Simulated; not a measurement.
# S8Pd2La4, LDA: a self-consistent calculation at fixed positions

Program: an electronic-structure code (development build), plane waves with its own PAW datasets. The cell is a known structure type with other elements put in, at an estimated volume. It was generated, and needn't be a real material.

## Input

Lengths are in Å, energies in eV and positions fractional. Keys for the starting density, mixing and convergence are left out.

```yaml
crystal:
  lattice:
    - [-5.565712, 0.0, 4.349299]
    - [5.565712, 0.0, 4.349299]
    - [0.0, 6.823121, 4.349299]
  atoms:
    - { symbol: S, position: [0.9917, 0.5503, 0.7518] }
    - { symbol: S, position: [0.3021, 0.7435, 0.2482] }
    - { symbol: S, position: [0.3003, 0.2417, 0.2518] }
    - { symbol: S, position: [0.4935, 0.5521, 0.7482] }
    - { symbol: Pd, position: [0.0, 0.0, 0.0] }
    - { symbol: Pd, position: [0.75, 0.25, 0.5] }
    - { symbol: La, position: [0.9299, 0.8355, 0.4446] }
    - { symbol: La, position: [0.2801, 0.3745, 0.5554] }
    - { symbol: La, position: [0.5855, 0.1799, 0.9446] }
    - { symbol: La, position: [0.1245, 0.5301, 0.0554] }
    - { symbol: S, position: [0.7767, 0.1163, 0.2208] }
    - { symbol: S, position: [0.3371, 0.9975, 0.7792] }
    - { symbol: S, position: [0.8663, 0.0267, 0.7208] }
    - { symbol: S, position: [0.7475, 0.5871, 0.2792] }
kpoints:
  mp_grid: { grid: [3, 3, 3], shift: [0.5, 0.5, 0.0] }
magnetization:
  spin_polarized: false
scf:
  occupations: { method: fermi_dirac, width: 0.0656 }
  lower_state_search: "off"
hamiltonian:
  pseudopotentials: { kind: paw }
  xc: lda
total_charge: -1
basis:
  ecutwfc: 420
```

## Result

- Free energy: -44962.1014 eV per cell, -3211.5787 eV per atom (its zero depends on the PAW datasets)
- Energy extrapolated to zero smearing: -44962.0191 eV per cell
- Valence electrons: 129
- k-points at the start of the run: 8
- Spin: not polarised

Electrons near each atom are the smooth valence density's integral over a sphere (radii in Å: S 1.32, Pd 1.40, La 1.40). The spheres may overlap, only waves up to 11 Å⁻¹ are summed, and the values aren't ionic charges.

| Atom | Electrons |
|---|---|
| S 1 | 5.35 |
| S 2 | 5.35 |
| S 3 | 5.35 |
| S 4 | 5.35 |
| Pd 5 | 17.22 |
| Pd 6 | 17.22 |
| La 7 | 8.26 |
| La 8 | 8.26 |
| La 9 | 8.26 |
| La 10 | 8.26 |
| S 11 | 5.34 |
| S 12 | 5.34 |
| S 13 | 5.34 |
| S 14 | 5.34 |

Long-wave Fourier components of the smooth valence density, as its integral over the cell times exp(-iG·r), in electrons:

| h k l | d, Å | Re | Im |
|---|---|---|---|
| 0 1 0 | 6.125 | 9.67 | -19.0 |
| 0 1 1 | 6.125 | 19.0 | 9.67 |
| 1 0 0 | 6.125 | 19.0 | 9.67 |
| 1 0 1 | 6.125 | 9.67 | -19.0 |
| 1 -1 1 | 4.313 | 7.01 | 0.00 |
| 1 -1 -1 | 4.313 | 7.01 | 0.00 |
| 0 1 2 | 3.790 | 7.58 | -9.80 |
| 0 1 -1 | 3.790 | 9.80 | 7.58 |
| 1 0 2 | 3.790 | 9.80 | 7.58 |
| 1 0 -1 | 3.790 | 7.58 | -9.80 |
| 1 1 0 | 3.668 | 23.3 | 17.5 |
| 1 1 2 | 3.668 | 23.3 | 17.5 |
| 0 2 1 | 3.427 | 27.6 | 0.35 |
| 2 0 1 | 3.427 | 27.6 | 0.35 |

This state isn't known to be the ground state.
